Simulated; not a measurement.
# AgNd, r2SCAN: a self-consistent calculation at fixed positions

Program: an electronic-structure code (development build), plane waves with its own PAW datasets. The cell is a known structure type with other elements put in, then strained and with its atoms displaced. It was generated, and needn't be a real material.

## Input

Lengths are in Å, energies in eV and positions fractional. Keys for the starting density, mixing and convergence are left out.

```yaml
crystal:
  lattice:
    - [3.672017, 0.074133, 0.028341]
    - [0.074133, 3.669399, -0.004008]
    - [0.028341, -0.004008, 3.602862]
  atoms:
    - { symbol: Ag, position: [0.962573, 0.974545, 0.963935] }
    - { symbol: Nd, position: [0.543994, 0.437469, 0.507902] }
kpoints:
  mp_grid: { grid: [5, 5, 5], shift: [0.0, 0.0, 0.0] }
magnetization:
  spin_polarized: false
scf:
  occupations: { method: fermi_dirac }
  lower_state_search: standard
hamiltonian:
  pseudopotentials: { kind: paw }
  xc: r2scan
basis:
  ecutwfc: 500
```

## Result

- Free energy: -14946.5463 eV per cell, -7473.2731 eV per atom (its zero depends on the PAW datasets)
- Energy extrapolated to zero smearing: -14946.3852 eV per cell
- Valence electrons: 33
- k-points at the start of the run: 63
- Spin: not polarised

Electrons near each atom are the smooth valence density's integral over a sphere (radii in Å: Ag 1.40, Nd 1.40). The spheres may overlap, only waves up to 11 Å⁻¹ are summed, and the values aren't ionic charges.

| Atom | Electrons |
|---|---|
| Ag 1 | 18.23 |
| Nd 2 | 11.58 |

Long-wave Fourier components of the smooth valence density, as its integral over the cell times exp(-iG·r), in electrons:

| h k l | d, Å | Re | Im |
|---|---|---|---|
| 1 0 0 | 3.669 | 6.16 | 5.59 |
| 0 1 0 | 3.667 | 6.69 | -0.83 |
| 0 0 1 | 3.603 | 5.91 | 3.60 |
| 1 1 0 | 2.648 | 16.0 | 5.02 |
| 1 0 1 | 2.591 | 15.0 | 3.29 |
| 0 1 -1 | 2.573 | 15.8 | 1.50 |
| 0 1 1 | 2.567 | 15.2 | 5.94 |
| 1 0 -1 | 2.551 | 16.1 | -1.06 |
| 1 -1 0 | 2.543 | 15.0 | -2.36 |
| 1 1 1 | 2.143 | 3.48 | 5.01 |
| 1 1 -1 | 2.124 | 5.07 | 0.87 |
| 1 -1 1 | 2.090 | 5.58 | 5.03 |
| 1 -1 -1 | 2.065 | 5.62 | 0.78 |
| 2 0 0 | 1.835 | 8.60 | 2.06 |

This state isn't known to be the ground state.
